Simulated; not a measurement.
# BiTe3V, PBE: a self-consistent calculation at fixed positions

Program: an electronic-structure code (development build), plane waves with its own PAW datasets. The cell is a known structure type with other elements put in, at an estimated volume. It was generated, and needn't be a real material.

## Input

Lengths are in Å, energies in eV and positions fractional. Keys for the starting density, mixing and convergence are left out.

```yaml
crystal:
  lattice:
    - [4.877765, 0.0, 0.0]
    - [0.0, 4.877765, 0.0]
    - [0.0, 0.0, 4.877765]
  atoms:
    - { symbol: Bi, position: [0.0, 0.0, 0.0] }
    - { symbol: Te, position: [0.5, 0.5, 0.0] }
    - { symbol: Te, position: [0.0, 0.5, 0.5] }
    - { symbol: Te, position: [0.5, 0.0, 0.5] }
    - { symbol: V, position: [0.5, 0.5, 0.5] }
kpoints:
  mp_grid: { grid: [4, 4, 4], shift: [0.5, 0.5, 0.5] }
magnetization:
  spin_polarized: false
scf:
  occupations: { method: fermi_dirac, width: 0.0183 }
  lower_state_search: "off"
hamiltonian:
  pseudopotentials: { kind: paw }
  xc: pbe
basis:
  ecutwfc: 420
```

## Result

- Free energy: -36246.2803 eV per cell, -7249.2561 eV per atom (its zero depends on the PAW datasets)
- Energy extrapolated to zero smearing: -36246.2740 eV per cell
- Valence electrons: 76
- k-points at the start of the run: 4
- Spin: not polarised

Electrons near each atom are the smooth valence density's integral over a sphere (radii in Å: Bi 1.40, Te 1.40, V 1.40). The spheres may overlap, only waves up to 11 Å⁻¹ are summed, and the values aren't ionic charges.

| Atom | Electrons |
|---|---|
| Bi 1 | 12.75 |
| Te 2 | 14.27 |
| Te 3 | 14.27 |
| Te 4 | 14.27 |
| V 5 | 13.14 |

Long-wave Fourier components of the smooth valence density, as its integral over the cell times exp(-iG·r), in electrons:

| h k l | d, Å | Re | Im |
|---|---|---|---|
| 0 0 1 | 4.878 | -12.1 | 0.00 |
| 0 1 0 | 4.878 | -12.1 | 0.00 |
| 1 0 0 | 4.878 | -12.1 | 0.00 |
| 0 1 1 | 3.449 | 7.82 | 0.00 |
| 0 1 -1 | 3.449 | 7.82 | 0.00 |
| 1 0 1 | 3.449 | 7.82 | 0.00 |
| 1 0 -1 | 3.449 | 7.82 | 0.00 |
| 1 1 0 | 3.449 | 7.82 | 0.00 |
| 1 -1 0 | 3.449 | 7.82 | 0.00 |
| 1 1 1 | 2.816 | 25.8 | 0.00 |
| 1 1 -1 | 2.816 | 25.8 | 0.00 |
| 1 -1 1 | 2.816 | 25.8 | 0.00 |
| 1 -1 -1 | 2.816 | 25.8 | 0.00 |
| 0 0 2 | 2.439 | 36.0 | 0.00 |

This state isn't known to be the ground state.
